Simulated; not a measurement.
# LuPd3, a composed functional: a self-consistent calculation at fixed positions

Program: an electronic-structure code (development build), plane waves with its own PAW datasets. The cell matches entry 1523562 of the Crystallography Open Database, at 1.017 times its volume per atom.

## Input

Lengths are in Å, energies in eV and positions fractional. Keys for the starting density, mixing and convergence are left out.

```yaml
crystal:
  lattice:
    - [4.051644, 0.0, 0.0]
    - [0.0, 4.051644, 0.0]
    - [0.0, 0.0, 4.051644]
  atoms:
    - { symbol: Lu, position: [0.0, 0.0, 0.0] }
    - { symbol: Pd, position: [0.0, 0.5, 0.5], spin: 1.0 }
    - { symbol: Pd, position: [0.5, 0.0, 0.5], spin: 1.0 }
    - { symbol: Pd, position: [0.5, 0.5, 0.0], spin: 1.0 }
kpoints:
  mp_grid: { grid: [3, 3, 3], shift: [0, 0, 0] }
magnetization:
  spin_polarized: true
scf:
  occupations: { method: methfessel_paxton, width: 0.0375 }
hamiltonian:
  pseudopotentials: { kind: paw }
  xc: { preset: r2scan0, exx: 0.249 }
basis:
  ecutwfc: 500
```

## Result

The hybrid ran on the mesh above. Its free energy and density were then corrected to a 5×5×5 mesh, by adding the change that an r2SCAN run showed between the two meshes.

- Free energy: -35696.8238 eV per cell, -8924.2059 eV per atom (its zero depends on the PAW datasets)
- Valence electrons: 79
- k-points at the start of the run: 4
- Spin: collinear
- Total spin moment of the cell: about -0.2 μB

Electrons near each atom are the smooth valence density's integral over a sphere (radii in Å: Lu 1.40, Pd 1.40). The spheres may overlap, only waves up to 11 Å⁻¹ are summed, and the values aren't ionic charges. The spin moments are the program's own, from other spheres that don't overlap.

| Atom | Electrons | Spin moment, μB |
|---|---|---|
| Lu 1 | 22.99 | -0.02 |
| Pd 2 | 17.44 | 0.14 |
| Pd 3 | 17.44 | 0.14 |
| Pd 4 | 17.44 | 0.14 |

Long-wave Fourier components of the smooth valence density, as its integral over the cell times exp(-iG·r), in electrons:

| h k l | d, Å | Re | Im |
|---|---|---|---|
| 0 0 1 | 4.052 | 5.70 | 0.00 |
| 0 1 0 | 4.052 | 5.70 | 0.00 |
| 1 0 0 | 4.052 | 5.70 | 0.00 |
| 0 1 1 | 2.865 | 5.44 | 0.00 |
| 0 1 -1 | 2.865 | 5.44 | 0.00 |
| 1 0 1 | 2.865 | 5.44 | 0.00 |
| 1 0 -1 | 2.865 | 5.44 | 0.00 |
| 1 1 0 | 2.865 | 5.44 | 0.00 |
| 1 -1 0 | 2.865 | 5.44 | 0.00 |
| 1 1 1 | 2.339 | 41.9 | 0.00 |
| 1 1 -1 | 2.339 | 41.9 | 0.00 |
| 1 -1 1 | 2.339 | 41.9 | 0.00 |
| 1 -1 -1 | 2.339 | 41.9 | 0.00 |
| 0 0 2 | 2.026 | 35.4 | 0.00 |

This state isn't known to be the ground state.
